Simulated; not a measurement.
# SrSb2O6, r2SCAN: a self-consistent calculation at fixed positions

Program: an electronic-structure code (development build), plane waves with its own PAW datasets. The cell is strained, with displaced atoms. It was generated, and needn't be a real material.

## Input

Lengths are in Å, energies in eV and positions fractional. Keys for the starting density, mixing and convergence are left out.

```yaml
crystal:
  lattice:
    - [2.425447, 4.698214, -0.021741]
    - [-2.549268, 4.769702, -0.047673]
    - [0.026392, -0.040787, 5.111726]
  atoms:
    - { symbol: Sr, position: [0.006738, 0.012439, 0.991946] }
    - { symbol: Sb, position: [0.338963, 0.321194, 0.508208] }
    - { symbol: Sb, position: [0.65192, 0.696977, 0.533677] }
    - { symbol: O, position: [0.377722, 0.607277, 0.28928] }
    - { symbol: O, position: [0.006754, 0.368803, 0.277142] }
    - { symbol: O, position: [0.61437, 0.004989, 0.332101] }
    - { symbol: O, position: [0.986051, 0.624922, 0.705733] }
    - { symbol: O, position: [0.62855, 0.35676, 0.702613] }
    - { symbol: O, position: [0.363411, 0.024501, 0.684956] }
kpoints:
  mp_grid: { grid: [4, 4, 4], shift: [0.0, 0.0, 0.5] }
magnetization:
  spin_polarized: false
scf:
  occupations: { method: fermi_dirac }
  lower_state_search: "off"
hamiltonian:
  pseudopotentials: { kind: paw }
  xc: r2scan
basis:
  ecutwfc: 500
```

## Result

- Free energy: -19963.6542 eV per cell, -2218.1838 eV per atom (its zero depends on the PAW datasets)
- Energy extrapolated to zero smearing: -19963.6542 eV per cell
- Valence electrons: 76
- k-points at the start of the run: 32
- Spin: not polarised

Electrons near each atom are the smooth valence density's integral over a sphere (radii in Å: Sr 1.40, Sb 1.40, O 0.95). The spheres may overlap, only waves up to 11 Å⁻¹ are summed, and the values aren't ionic charges.

| Atom | Electrons |
|---|---|
| Sr 1 | 8.09 |
| Sb 2 | 15.02 |
| Sb 3 | 14.65 |
| O 4 | 5.74 |
| O 5 | 5.77 |
| O 6 | 6.07 |
| O 7 | 5.97 |
| O 8 | 5.83 |
| O 9 | 6.15 |

Long-wave Fourier components of the smooth valence density, as its integral over the cell times exp(-iG·r), in electrons:

| h k l | d, Å | Re | Im |
|---|---|---|---|
| 0 0 1 | 5.111 | -26.5 | 3.30 |
| 1 1 0 | 4.732 | -11.2 | 0.41 |
| 0 1 0 | 4.453 | -6.17 | -2.09 |
| 1 0 0 | 4.354 | -9.93 | -0.75 |
| 1 1 -1 | 3.499 | 17.7 | -0.34 |
| 1 1 1 | 3.446 | 18.9 | -3.72 |
| 0 1 -1 | 3.385 | 12.4 | -0.57 |
| 0 1 1 | 3.331 | 10.1 | 0.14 |
| 1 0 1 | 3.317 | 15.9 | -0.99 |
| 1 0 -1 | 3.311 | 20.4 | 0.63 |
| 1 2 0 | 2.697 | 7.24 | -2.62 |
| 2 1 0 | 2.632 | 7.70 | -1.42 |
| 0 0 2 | 2.555 | -0.48 | -4.16 |
| 1 -1 0 | 2.487 | 7.81 | 0.41 |

This state isn't known to be the ground state.
